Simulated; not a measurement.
# O4CoLi2Rh, a composed functional: a self-consistent calculation at fixed positions

Program: an electronic-structure code (development build), plane waves with its own PAW datasets. The cell is a stack of two films. It was generated, and needn't be a real material.

## Input

Lengths are in Å, energies in eV and positions fractional. Keys for the starting density, mixing and convergence are left out.

```yaml
crystal:
  lattice:
    - [2.932142, 0.012153, -0.054174]
    - [0.78089, 5.099774, 0.073542]
    - [-0.09857, 0.088142, 5.292661]
  atoms:
    - { symbol: O, position: [0.730475, 0.938057, 0.145603], spin: 0.0 }
    - { symbol: O, position: [0.686277, 0.522365, 0.231624], spin: 0.0 }
    - { symbol: Co, position: [0.176167, 0.204669, 0.202837], spin: 3.0 }
    - { symbol: Li, position: [0.201812, 0.750769, 0.211481], spin: 0.0 }
    - { symbol: Rh, position: [0.522825, 0.93919, 0.609965], spin: 1.0 }
    - { symbol: Li, position: [0.795772, 0.437359, 0.835256], spin: 0.0 }
    - { symbol: O, position: [0.132936, 0.695368, 0.727093], spin: 0.0 }
    - { symbol: O, position: [0.827008, 0.258196, 0.510193], spin: 0.0 }
kpoints:
  mp_grid: { grid: [6, 4, 4], shift: [0.0, 0.0, 0.0] }
magnetization:
  spin_polarized: true
scf:
  occupations: { method: methfessel_paxton, width: 0.0701 }
hamiltonian:
  pseudopotentials: { kind: paw }
  xc: { exchange: { rpw86: 0.88, rpbe: 0.12 }, correlation: vwn5 }
total_charge: 1
basis:
  ecutwfc: 420
```

## Result

- Free energy: -14416.6722 eV per cell, -1802.0840 eV per atom (its zero depends on the PAW datasets)
- Energy extrapolated to zero smearing: -14416.6728 eV per cell
- Valence electrons: 63
- k-points at the start of the run: 52
- Spin: collinear
- Total spin moment of the cell: about 1.2 μB

Electrons near each atom are the smooth valence density's integral over a sphere (radii in Å: O 0.95, Co 1.39, Li 1.40, Rh 1.40). The spheres may overlap, only waves up to 11 Å⁻¹ are summed, and the values aren't ionic charges. The spin moments are the program's own, from other spheres that don't overlap.

| Atom | Electrons | Spin moment, μB |
|---|---|---|
| O 1 | 5.59 | -0.01 |
| O 2 | 5.50 | -0.03 |
| Co 3 | 16.62 | 1.87 |
| Li 4 | 5.36 | 0.00 |
| Rh 5 | 16.10 | -0.44 |
| Li 6 | 3.35 | 0.00 |
| O 7 | 5.58 | -0.24 |
| O 8 | 5.53 | 0.12 |

Long-wave Fourier components of the smooth valence density, as its integral over the cell times exp(-iG·r), in electrons:

| h k l | d, Å | Re | Im |
|---|---|---|---|
| 0 0 1 | 5.288 | -7.04 | -9.64 |
| 0 1 0 | 5.094 | 12.6 | -4.94 |
| 0 1 1 | 3.733 | -20.6 | -0.28 |
| 0 1 -1 | 3.608 | 8.83 | -3.06 |
| 1 0 0 | 2.895 | -0.87 | -0.63 |
| 1 1 0 | 2.705 | -11.7 | -10.4 |
| 0 0 2 | 2.644 | -15.1 | -21.7 |
| 1 0 -1 | 2.585 | 10.6 | 2.40 |
| 0 2 0 | 2.547 | -3.70 | 0.93 |
| 1 0 1 | 2.495 | 1.72 | -9.63 |
| 1 1 -1 | 2.429 | 8.34 | -1.72 |
| 1 1 1 | 2.388 | -7.86 | 5.05 |
| 0 1 2 | 2.380 | 3.70 | -12.4 |
| 1 -1 0 | 2.363 | -3.01 | 4.92 |

This state isn't known to be the ground state.
